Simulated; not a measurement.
# Ga2Dy2, PBE: a self-consistent calculation at fixed positions

Program: an electronic-structure code (development build), plane waves with its own PAW datasets. The cell matches entry 2310272 of the Crystallography Open Database, at 0.990 times its volume per atom.

## Input

Lengths are in Å, energies in eV and positions fractional. Keys for the starting density, mixing and convergence are left out.

```yaml
crystal:
  lattice:
    - [4.286133, 0.0, 0.0]
    - [2.143067, -5.476781, 0.0]
    - [0.0, 0.0, -4.053884]
  atoms:
    - { symbol: Ga, position: [0.426, 0.148, 0.75] }
    - { symbol: Ga, position: [0.574, 0.852, 0.25] }
    - { symbol: Dy, position: [0.14, 0.72, 0.75] }
    - { symbol: Dy, position: [0.86, 0.28, 0.25] }
kpoints:
  mp_grid: { grid: [5, 4, 5], shift: [0.5, 0.5, 0.5] }
magnetization:
  spin_polarized: false
scf:
  occupations: { method: fermi_dirac }
  lower_state_search: "off"
hamiltonian:
  pseudopotentials: { kind: paw }
  xc: pbe
basis:
  ecutwfc: 420
```

## Result

- Free energy: -28771.9111 eV per cell, -7192.9778 eV per atom (its zero depends on the PAW datasets)
- Energy extrapolated to zero smearing: -28771.1368 eV per cell
- Valence electrons: 66
- k-points at the start of the run: 30
- Spin: not polarised

Electrons near each atom are the smooth valence density's integral over a sphere (radii in Å: Ga 1.40, Dy 1.40). The spheres may overlap, only waves up to 11 Å⁻¹ are summed, and the values aren't ionic charges.

| Atom | Electrons |
|---|---|
| Ga 1 | 12.22 |
| Ga 2 | 12.22 |
| Dy 3 | 17.90 |
| Dy 4 | 17.90 |

Long-wave Fourier components of the smooth valence density, as its integral over the cell times exp(-iG·r), in electrons:

| h k l | d, Å | Re | Im |
|---|---|---|---|
| 0 1 0 | 5.477 | 7.45 | 0.00 |
| 1 0 0 | 3.991 | 0.49 | 0.00 |
| 1 1 0 | 3.991 | 0.49 | 0.00 |
| 0 1 1 | 3.258 | -10.9 | 0.00 |
| 0 1 -1 | 3.258 | 10.9 | 0.00 |
| 1 0 1 | 2.844 | 26.7 | 0.00 |
| 1 0 -1 | 2.844 | -26.7 | 0.00 |
| 1 1 1 | 2.844 | -26.7 | 0.00 |
| 1 1 -1 | 2.844 | 26.7 | 0.00 |
| 1 2 0 | 2.779 | -24.0 | 0.00 |
| 1 -1 0 | 2.779 | -24.0 | 0.00 |
| 0 2 0 | 2.738 | -27.1 | 0.00 |
| 1 -1 1 | 2.292 | 24.7 | 0.00 |
| 1 -1 -1 | 2.292 | -24.7 | 0.00 |

This state isn't known to be the ground state.
